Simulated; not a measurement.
# Eu4Zn4As6, PBE: a self-consistent calculation at fixed positions

Program: an electronic-structure code (development build), plane waves with its own PAW datasets. The cell is strained, with displaced atoms. It was generated, and needn't be a real material.

## Input

Lengths are in Å, energies in eV and positions fractional. Keys for the starting density, mixing and convergence are left out.

```yaml
crystal:
  lattice:
    - [0.104655, 4.46242, 0.058322]
    - [7.753571, -2.03405, 0.034077]
    - [-0.948712, 2.077071, -9.71416]
  atoms:
    - { symbol: Eu, position: [0.266647, 0.867978, 0.345857] }
    - { symbol: Eu, position: [0.720867, 0.126586, 0.661367] }
    - { symbol: Eu, position: [0.431678, 0.754629, 0.944688] }
    - { symbol: Eu, position: [0.603247, 0.266874, 0.047862] }
    - { symbol: Zn, position: [0.044419, 0.779379, 0.669072] }
    - { symbol: Zn, position: [0.936307, 0.236189, 0.312808] }
    - { symbol: Zn, position: [0.422737, 0.490885, 0.652321] }
    - { symbol: Zn, position: [0.585392, 0.535216, 0.339005] }
    - { symbol: As, position: [0.074521, 0.020084, 0.866878] }
    - { symbol: As, position: [0.951036, 0.979302, 0.114852] }
    - { symbol: As, position: [0.145013, 0.494382, 0.192493] }
    - { symbol: As, position: [0.864934, 0.480471, 0.810589] }
    - { symbol: As, position: [0.39381, 0.241956, 0.452752] }
    - { symbol: As, position: [0.614693, 0.767147, 0.54287] }
kpoints:
  mp_grid: { grid: [4, 3, 2], shift: [0.5, 0.5, 0.5] }
magnetization:
  spin_polarized: false
scf:
  occupations: { method: fermi_dirac }
  lower_state_search: "off"
hamiltonian:
  pseudopotentials: { kind: paw }
  xc: pbe
basis:
  ecutwfc: 420
```

## Result

- Free energy: -77462.8199 eV per cell, -5533.0586 eV per atom (its zero depends on the PAW datasets)
- Energy extrapolated to zero smearing: -77461.0492 eV per cell
- Valence electrons: 206
- k-points at the start of the run: 12
- Spin: not polarised

Electrons near each atom are the smooth valence density's integral over a sphere (radii in Å: Eu 1.40, Zn 1.40, As 1.40). The spheres may overlap, only waves up to 11 Å⁻¹ are summed, and the values aren't ionic charges.

| Atom | Electrons |
|---|---|
| Eu 1 | 14.73 |
| Eu 2 | 14.74 |
| Eu 3 | 14.69 |
| Eu 4 | 14.71 |
| Zn 5 | 11.25 |
| Zn 6 | 11.26 |
| Zn 7 | 11.19 |
| Zn 8 | 11.21 |
| As 9 | 14.11 |
| As 10 | 14.08 |
| As 11 | 14.13 |
| As 12 | 14.03 |
| As 13 | 14.13 |
| As 14 | 14.24 |

Long-wave Fourier components of the smooth valence density, as its integral over the cell times exp(-iG·r), in electrons:

| h k l | d, Å | Re | Im |
|---|---|---|---|
| 0 0 1 | 9.732 | -6.80 | 0.88 |
| 0 1 0 | 7.753 | 2.76 | -0.14 |
| 0 1 -1 | 6.415 | 18.2 | -6.94 |
| 0 1 1 | 5.765 | -6.46 | 0.29 |
| 0 0 2 | 4.866 | -7.13 | 0.59 |
| 0 1 -2 | 4.341 | 20.1 | 3.08 |
| 1 0 0 | 4.284 | -3.99 | 1.98 |
| 1 0 1 | 4.184 | 5.09 | 0.67 |
| 1 -1 1 | 4.141 | -3.14 | 0.03 |
| 1 -1 0 | 4.132 | 3.59 | 0.51 |
| 0 1 2 | 3.933 | 16.4 | 3.10 |
| 0 2 0 | 3.876 | -1.90 | 6.98 |
| 0 2 -1 | 3.745 | 10.8 | 1.06 |
| 1 0 -1 | 3.702 | 38.2 | 1.61 |

This state isn't known to be the ground state.
